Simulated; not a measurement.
# F6PdZn, PBE: a self-consistent calculation at fixed positions

Program: an electronic-structure code (development build), plane waves with its own PAW datasets. The cell matches entry 1537400 of the Crystallography Open Database, at 1.046 times its volume per atom.

## Input

Lengths are in Å, energies in eV and positions fractional. Keys for the starting density, mixing and convergence are left out.

```yaml
crystal:
  lattice:
    - [2.512253, 4.351344, 0.0]
    - [-2.512253, 4.351344, 0.0]
    - [0.0, -2.900896, 4.632016]
  atoms:
    - { symbol: F, position: [0.244, 0.624, 0.775] }
    - { symbol: F, position: [0.907, 0.244, 0.775] }
    - { symbol: F, position: [0.624, 0.907, 0.775] }
    - { symbol: F, position: [0.756, 0.376, 0.225] }
    - { symbol: F, position: [0.093, 0.756, 0.225] }
    - { symbol: F, position: [0.376, 0.093, 0.225] }
    - { symbol: Pd, position: [0.0, 0.0, 0.0] }
    - { symbol: Zn, position: [0.5, 0.5, 0.5] }
kpoints:
  mp_grid: { grid: [4, 4, 4], shift: [0.0, 0.0, 0.5] }
magnetization:
  spin_polarized: false
scf:
  occupations: { method: fermi_dirac }
  lower_state_search: "off"
hamiltonian:
  pseudopotentials: { kind: paw }
  xc: pbe
basis:
  ecutwfc: 420
```

## Result

- Free energy: -15138.4122 eV per cell, -1892.3015 eV per atom (its zero depends on the PAW datasets)
- Energy extrapolated to zero smearing: -15138.4122 eV per cell
- Valence electrons: 72
- k-points at the start of the run: 12
- Spin: not polarised

Electrons near each atom are the smooth valence density's integral over a sphere (radii in Å: F 0.96, Pd 1.40, Zn 1.40). The spheres may overlap, only waves up to 11 Å⁻¹ are summed, and the values aren't ionic charges.

| Atom | Electrons |
|---|---|
| F 1 | 6.72 |
| F 2 | 6.72 |
| F 3 | 6.72 |
| F 4 | 6.72 |
| F 5 | 6.72 |
| F 6 | 6.72 |
| Pd 7 | 18.49 |
| Zn 8 | 11.11 |

Long-wave Fourier components of the smooth valence density, as its integral over the cell times exp(-iG·r), in electrons:

| h k l | d, Å | Re | Im |
|---|---|---|---|
| 0 0 1 | 4.632 | 10.5 | 0.00 |
| 0 1 0 | 4.152 | 6.16 | 0.00 |
| 1 0 0 | 4.152 | 6.16 | 0.00 |
| 1 1 -1 | 4.152 | 6.16 | 0.00 |
| 0 1 -1 | 3.688 | 25.2 | 0.00 |
| 1 0 -1 | 3.688 | 25.2 | 0.00 |
| 1 1 0 | 3.688 | 25.2 | 0.00 |
| 0 1 1 | 2.715 | 16.0 | 0.00 |
| 1 0 1 | 2.715 | 16.0 | 0.00 |
| 1 1 -2 | 2.715 | 16.0 | 0.00 |
| 1 2 -1 | 2.512 | 3.17 | 0.00 |
| 1 -1 0 | 2.512 | 3.17 | 0.00 |
| 2 1 -1 | 2.512 | 3.17 | 0.00 |
| 0 1 -2 | 2.342 | 1.04 | 0.00 |

This state isn't known to be the ground state.
